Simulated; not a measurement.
# Cu2F6, PBE +U: a self-consistent calculation at fixed positions

Program: an electronic-structure code (development build), plane waves with its own PAW datasets. The cell is a known structure type with other elements put in, at an estimated volume. It was generated, and needn't be a real material.

## Input

Lengths are in Å, energies in eV and positions fractional. Keys for the starting density, mixing and convergence are left out.

```yaml
crystal:
  lattice:
    - [0.0, 3.80194972, 3.80194972]
    - [3.80194972, 0.0, 3.80194972]
    - [3.80194972, 3.80194972, 0.0]
  atoms:
    - { symbol: Cu, position: [0.0, 0.0, 0.0], spin: 2.0 }
    - { symbol: Cu, position: [0.5, 0.5, 0.5], spin: -2.0 }
    - { symbol: F, position: [0.75, 0.25, 0.25] }
    - { symbol: F, position: [0.25, 0.75, 0.75] }
    - { symbol: F, position: [0.25, 0.75, 0.25] }
    - { symbol: F, position: [0.75, 0.25, 0.75] }
    - { symbol: F, position: [0.25, 0.25, 0.75] }
    - { symbol: F, position: [0.75, 0.75, 0.25] }
kpoints:
  mp_grid: { grid: [4, 4, 4], shift: [0.0, 0.0, 0.0] }
magnetization:
  spin_polarized: true
scf:
  occupations: { method: fermi_dirac }
hamiltonian:
  pseudopotentials: { kind: paw }
  xc: pbe
  hubbard:
    projectors: all-electron-ortho-atomic
    sites: [{ species: Cu, l: d, u_eff: 2.66 }]
basis:
  ecutwfc: 420
```

## Result

- Free energy: -18092.7030 eV per cell, -2261.5879 eV per atom (its zero depends on the PAW datasets)
- Energy extrapolated to zero smearing: -18092.6892 eV per cell
- Valence electrons: 80
- k-points at the start of the run: 8
- Spin: collinear
- Total spin moment of the cell: about 0.0 μB

Electrons near each atom are the smooth valence density's integral over a sphere (radii in Å: Cu 1.40, F 0.96). The spheres may overlap, only waves up to 11 Å⁻¹ are summed, and the values aren't ionic charges. The spin moments are the program's own, from other spheres that don't overlap.

| Atom | Electrons | Spin moment, μB |
|---|---|---|
| Cu 1 | 19.34 | 0.91 |
| Cu 2 | 19.34 | -0.91 |
| F 3 | 6.67 | 0.00 |
| F 4 | 6.67 | 0.00 |
| F 5 | 6.67 | 0.00 |
| F 6 | 6.67 | 0.00 |
| F 7 | 6.67 | 0.00 |
| F 8 | 6.67 | 0.00 |

Long-wave Fourier components of the smooth valence density, as its integral over the cell times exp(-iG·r), in electrons:

| h k l | d, Å | Re | Im |
|---|---|---|---|
| 0 1 1 | 3.802 | 42.9 | 0.00 |
| 1 0 1 | 3.802 | 42.9 | 0.00 |
| 1 1 0 | 3.802 | 42.9 | 0.00 |
| 1 2 1 | 2.688 | 16.8 | 0.00 |
| 2 1 1 | 2.688 | 16.8 | 0.00 |
| 0 1 -1 | 2.688 | 16.8 | 0.00 |
| 1 0 -1 | 2.688 | 16.8 | 0.00 |
| 1 1 2 | 2.688 | 16.8 | 0.00 |
| 1 -1 0 | 2.688 | 16.8 | 0.00 |
| 0 0 2 | 2.195 | -1.95 | 0.00 |
| 0 2 0 | 2.195 | -1.95 | 0.00 |
| 2 0 0 | 2.195 | -1.95 | 0.00 |
| 2 2 2 | 2.195 | -1.95 | 0.00 |
| 0 2 2 | 1.901 | 44.1 | 0.00 |

This state isn't known to be the ground state.
